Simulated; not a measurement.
# I6PdCsRb, r2SCAN: a self-consistent calculation at fixed positions

Program: an electronic-structure code (development build), plane waves with its own PAW datasets. The cell is a crystal's, with a point defect. It was generated, and needn't be a real material.

## Input

Lengths are in Å, energies in eV and positions fractional. Keys for the starting density, mixing and convergence are left out.

```yaml
crystal:
  lattice:
    - [0.09533, 5.716185, 5.585066]
    - [5.759863, 0.066524, 5.613872]
    - [5.671426, 5.656554, 0.154962]
  atoms:
    - { symbol: I, position: [0.752449, 0.24693, 0.242242] }
    - { symbol: I, position: [0.222857, 0.765321, 0.253741] }
    - { symbol: I, position: [0.256515, 0.763501, 0.760606] }
    - { symbol: I, position: [0.752986, 0.249061, 0.754686] }
    - { symbol: I, position: [0.252339, 0.230227, 0.766501] }
    - { symbol: I, position: [0.769102, 0.758572, 0.231357] }
    - { symbol: Pd, position: [0.001547, 0.005202, 0.988344] }
    - { symbol: Cs, position: [0.260339, 0.241632, 0.252907] }
    - { symbol: Rb, position: [0.75356, 0.749133, 0.764145] }
kpoints:
  mp_grid: { grid: [3, 3, 3], shift: [0.0, 0.5, 0.0] }
magnetization:
  spin_polarized: false
scf:
  occupations: { method: fermi_dirac, width: 0.0923 }
  lower_state_search: "off"
hamiltonian:
  pseudopotentials: { kind: paw }
  xc: r2scan
total_charge: -1
basis:
  ecutwfc: 500
```

## Result

- Free energy: -61120.0131 eV per cell, -6791.1126 eV per atom (its zero depends on the PAW datasets)
- Energy extrapolated to zero smearing: -61119.9711 eV per cell
- Valence electrons: 139
- k-points at the start of the run: 14
- Spin: not polarised

Electrons near each atom are the smooth valence density's integral over a sphere (radii in Å: I 1.40, Pd 1.40, Cs 1.40, Rb 1.40). The spheres may overlap, only waves up to 11 Å⁻¹ are summed, and the values aren't ionic charges.

| Atom | Electrons |
|---|---|
| I 1 | 15.13 |
| I 2 | 15.13 |
| I 3 | 15.15 |
| I 4 | 15.14 |
| I 5 | 15.15 |
| I 6 | 15.15 |
| Pd 7 | 17.34 |
| Cs 8 | 6.71 |
| Rb 9 | 7.45 |

Long-wave Fourier components of the smooth valence density, as its integral over the cell times exp(-iG·r), in electrons:

| h k l | d, Å | Re | Im |
|---|---|---|---|
| 1 1 1 | 6.604 | 21.7 | -0.18 |
| 0 1 0 | 6.500 | 22.3 | -0.12 |
| 1 0 0 | 6.455 | 19.9 | 0.42 |
| 0 0 1 | 6.363 | 21.7 | 1.58 |
| 0 1 1 | 5.666 | 31.5 | 1.34 |
| 1 0 1 | 5.652 | 31.4 | -1.94 |
| 1 1 0 | 5.519 | 31.4 | -0.42 |
| 1 2 1 | 4.020 | -0.35 | 0.78 |
| 1 1 2 | 4.003 | -0.80 | 2.18 |
| 1 -1 0 | 4.000 | -0.78 | -6.00 |
| 2 1 1 | 3.994 | -0.90 | -2.93 |
| 0 1 -1 | 3.905 | -0.66 | -1.44 |
| 1 0 -1 | 3.890 | -0.96 | 3.77 |
| 1 2 2 | 3.447 | 8.71 | 2.48 |

This state isn't known to be the ground state.
